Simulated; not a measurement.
# O4Cl2Cd2Bi2, PBE: a self-consistent calculation at fixed positions

Program: an electronic-structure code (development build), plane waves with its own PAW datasets. The cell matches entry 2012362 of the Crystallography Open Database, at 0.985 times its volume per atom.

## Input

Lengths are in Å, energies in eV and positions fractional. Keys for the starting density, mixing and convergence are left out.

```yaml
crystal:
  lattice:
    - [7.54893, 0.0, 0.0]
    - [0.0, 4.118494, 0.0]
    - [-1.204856, 0.0, 5.906726]
  atoms:
    - { symbol: O, position: [0.864, 0.25, 0.513] }
    - { symbol: O, position: [0.136, 0.75, 0.487] }
    - { symbol: O, position: [0.4, 0.25, 0.555] }
    - { symbol: O, position: [0.6, 0.75, 0.445] }
    - { symbol: Cl, position: [0.8182, 0.75, 0.036] }
    - { symbol: Cl, position: [0.1818, 0.25, 0.964] }
    - { symbol: Cd, position: [0.9092, 0.75, 0.6637] }
    - { symbol: Cd, position: [0.0908, 0.25, 0.3363] }
    - { symbol: Bi, position: [0.5954, 0.25, 0.3101] }
    - { symbol: Bi, position: [0.4046, 0.75, 0.6899] }
kpoints:
  mp_grid: { grid: [3, 5, 3], shift: [0.5, 0.0, 0.0] }
magnetization:
  spin_polarized: false
scf:
  occupations: { method: gaussian, width: 0.0325 }
  lower_state_search: "off"
hamiltonian:
  pseudopotentials: { kind: paw }
  xc: pbe
basis:
  ecutwfc: 420
```

## Result

- Free energy: -45732.3997 eV per cell, -4573.2400 eV per atom (its zero depends on the PAW datasets)
- Energy extrapolated to zero smearing: -45732.3997 eV per cell
- Valence electrons: 108
- k-points at the start of the run: 15
- Spin: not polarised

Electrons near each atom are the smooth valence density's integral over a sphere (radii in Å: O 0.95, Cl 1.28, Cd 1.40, Bi 1.40). The spheres may overlap, only waves up to 11 Å⁻¹ are summed, and the values aren't ionic charges.

| Atom | Electrons |
|---|---|
| O 1 | 5.66 |
| O 2 | 5.66 |
| O 3 | 5.68 |
| O 4 | 5.68 |
| Cl 5 | 6.23 |
| Cl 6 | 6.23 |
| Cd 7 | 18.75 |
| Cd 8 | 18.75 |
| Bi 9 | 12.79 |
| Bi 10 | 12.79 |

Long-wave Fourier components of the smooth valence density, as the integral over the cell of the density times exp(-iG·r), in electrons:

| h k l | d, Å | Re | Im |
|---|---|---|---|
| 1 0 0 | 7.397 | 13.0 | 0.00 |
| 0 0 1 | 5.907 | -37.6 | 0.00 |
| 1 0 -1 | 5.144 | -2.22 | 0.00 |
| 1 0 1 | 4.222 | -3.02 | 0.00 |
| 2 0 0 | 3.698 | 15.3 | 0.00 |
| 1 1 0 | 3.598 | -12.0 | 0.00 |
| 1 -1 0 | 3.598 | 12.0 | 0.00 |
| 2 0 -1 | 3.461 | 25.3 | 0.00 |
| 0 1 1 | 3.378 | -35.2 | 0.00 |
| 0 1 -1 | 3.378 | 35.2 | 0.00 |
| 1 1 -1 | 3.215 | 4.30 | 0.00 |
| 1 -1 -1 | 3.215 | -4.30 | 0.00 |
| 1 0 -2 | 2.954 | -5.60 | 0.00 |
| 0 0 2 | 2.953 | -1.87 | 0.00 |

This state isn't known to be the ground state.
